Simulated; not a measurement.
# S4Cl4Sb4, PBE: a self-consistent calculation at fixed positions

Program: an electronic-structure code (development build), plane waves with its own PAW datasets. The cell is a known structure type with other elements put in, then strained and with its atoms displaced. It was generated, and needn't be a real material.

## Input

Lengths are in Å, energies in eV and positions fractional. Keys for the starting density, mixing and convergence are left out.

```yaml
crystal:
  lattice:
    - [8.118727, -0.324215, -0.131831]
    - [-0.383523, 9.573921, 0.086344]
    - [-0.063504, 0.035161, 3.832475]
  atoms:
    - { symbol: S, position: [0.816136, 0.081866, 0.247753] }
    - { symbol: S, position: [0.17311, 0.913504, 0.757016] }
    - { symbol: S, position: [0.322022, 0.427081, 0.24328] }
    - { symbol: S, position: [0.674328, 0.58601, 0.750463] }
    - { symbol: Cl, position: [0.518304, 0.837566, 0.24288] }
    - { symbol: Cl, position: [0.488626, 0.15846, 0.755269] }
    - { symbol: Cl, position: [0.010838, 0.672637, 0.249222] }
    - { symbol: Cl, position: [0.987677, 0.334546, 0.753431] }
    - { symbol: Sb, position: [0.11178, 0.14059, 0.233524] }
    - { symbol: Sb, position: [0.879433, 0.859078, 0.745101] }
    - { symbol: Sb, position: [0.619083, 0.360988, 0.242864] }
    - { symbol: Sb, position: [0.370381, 0.641803, 0.737269] }
kpoints:
  mp_grid: { grid: [3, 2, 5], shift: [0.5, 0.0, 0.0] }
magnetization:
  spin_polarized: false
scf:
  occupations: { method: fermi_dirac, width: 0.0176 }
  lower_state_search: "off"
hamiltonian:
  pseudopotentials: { kind: paw }
  xc: pbe
basis:
  ecutwfc: 420
```

## Result

- Free energy: -33868.7093 eV per cell, -2822.3924 eV per atom (its zero depends on the PAW datasets)
- Energy extrapolated to zero smearing: -33868.7093 eV per cell
- Valence electrons: 112
- k-points at the start of the run: 16
- Spin: not polarised

Electrons near each atom are the smooth valence density's integral over a sphere (radii in Å: S 1.32, Cl 1.28, Sb 1.40). The spheres may overlap, only waves up to 11 Å⁻¹ are summed, and the values aren't ionic charges.

| Atom | Electrons |
|---|---|
| S 1 | 5.22 |
| S 2 | 5.23 |
| S 3 | 5.21 |
| S 4 | 5.19 |
| Cl 5 | 6.14 |
| Cl 6 | 6.13 |
| Cl 7 | 6.14 |
| Cl 8 | 6.13 |
| Sb 9 | 12.81 |
| Sb 10 | 12.84 |
| Sb 11 | 12.75 |
| Sb 12 | 12.77 |

Long-wave Fourier components of the smooth valence density, as its integral over the cell times exp(-iG·r), in electrons:

| h k l | d, Å | Re | Im |
|---|---|---|---|
| 0 1 0 | 9.550 | 0.42 | 0.95 |
| 1 0 0 | 8.096 | 0.86 | 0.37 |
| 1 -1 0 | 6.433 | 18.4 | 0.99 |
| 1 1 0 | 5.947 | 19.5 | 1.10 |
| 0 2 0 | 4.775 | -10.2 | -0.06 |
| 1 -2 0 | 4.264 | 17.3 | -0.04 |
| 2 0 0 | 4.048 | 12.2 | -0.61 |
| 1 2 0 | 3.977 | -19.6 | -0.23 |
| 2 -1 0 | 3.838 | 25.1 | 1.47 |
| 0 0 1 | 3.831 | 1.23 | 0.03 |
| 2 1 0 | 3.625 | -21.4 | -1.98 |
| 0 1 1 | 3.575 | -21.5 | -1.83 |
| 0 1 -1 | 3.535 | 22.9 | -2.15 |
| 1 0 -1 | 3.506 | -0.34 | -0.43 |

This state isn't known to be the ground state.
